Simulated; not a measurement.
# K6B2P4, a composed functional: a self-consistent calculation at fixed positions

Program: an electronic-structure code (development build), plane waves with its own PAW datasets. The cell is a slab in vacuum. It was generated, and needn't be a real material.

## Input

Lengths are in Å, energies in eV and positions fractional. Keys for the starting density, mixing and convergence are left out.

```yaml
crystal:
  lattice:
    - [9.342627, 0.0, 0.0]
    - [-1.238202, 9.405074, 0.0]
    - [0.0, 0.0, 11.432091]
  atoms:
    - { symbol: K, position: [0.742729, 0.704137, 0.307762] }
    - { symbol: K, position: [0.545546, 0.065333, 0.150547] }
    - { symbol: K, position: [0.788233, 0.511349, 0.039552] }
    - { symbol: K, position: [0.979095, 0.121315, 0.197621] }
    - { symbol: B, position: [0.63458, 0.784141, 0.066665] }
    - { symbol: B, position: [0.907728, 0.419876, 0.283517] }
    - { symbol: K, position: [0.147128, 0.853713, 0.144726] }
    - { symbol: K, position: [0.39137, 0.355216, 0.187666] }
    - { symbol: P, position: [0.458162, 0.685888, 0.101794] }
    - { symbol: P, position: [0.802095, 0.880807, 0.028985] }
    - { symbol: P, position: [0.08273, 0.49406, 0.240088] }
    - { symbol: P, position: [0.726496, 0.341052, 0.317714] }
kpoints:
  mp_grid: { grid: [2, 2, 1], shift: [0.5, 0.0, 0.0] }
magnetization:
  spin_polarized: false
scf:
  occupations: { method: methfessel_paxton, width: 0.1224 }
  lower_state_search: "off"
hamiltonian:
  pseudopotentials: { kind: paw }
  xc: { exchange: r2scan, correlation: pbesol }
basis:
  ecutwfc: 500
```

## Result

- Free energy: -12637.6209 eV per cell, -1053.1351 eV per atom (its zero depends on the PAW datasets)
- Energy extrapolated to zero smearing: -12637.6217 eV per cell
- Valence electrons: 80
- k-points at the start of the run: 2
- Spin: not polarised

Electrons near each atom are the smooth valence density's integral over a sphere (radii in Å: K 1.40, B 1.15, P 1.39). The spheres may overlap, only waves up to 11 Å⁻¹ are summed, and the values aren't ionic charges.

| Atom | Electrons |
|---|---|
| K 1 | 7.82 |
| K 2 | 7.82 |
| K 3 | 7.82 |
| K 4 | 7.82 |
| B 5 | 3.01 |
| B 6 | 3.02 |
| K 7 | 7.80 |
| K 8 | 7.82 |
| P 9 | 4.57 |
| P 10 | 4.69 |
| P 11 | 4.64 |
| P 12 | 4.62 |

Long-wave Fourier components of the smooth valence density, as the integral over the cell of the density times exp(-iG·r), in electrons:

| h k l | d, Å | Re | Im |
|---|---|---|---|
| 0 0 1 | 11.432 | 30.2 | -56.2 |
| 0 1 0 | 9.405 | -5.17 | 4.60 |
| 1 0 0 | 9.263 | 1.25 | 17.3 |
| 0 1 1 | 7.263 | 1.91 | 9.97 |
| 0 1 -1 | 7.263 | 6.11 | 3.58 |
| 1 0 1 | 7.197 | 3.84 | 1.51 |
| 1 0 -1 | 7.197 | -9.70 | 5.28 |
| 1 -1 0 | 7.077 | 4.84 | -5.11 |
| 1 1 0 | 6.207 | -3.82 | -4.16 |
| 1 -1 1 | 6.018 | -0.42 | -3.88 |
| 1 -1 -1 | 6.018 | 4.83 | 1.07 |
| 0 0 2 | 5.716 | -16.5 | -26.1 |
| 1 1 1 | 5.455 | -0.63 | 0.77 |
| 1 1 -1 | 5.455 | 1.13 | -1.65 |

This state isn't known to be the ground state.
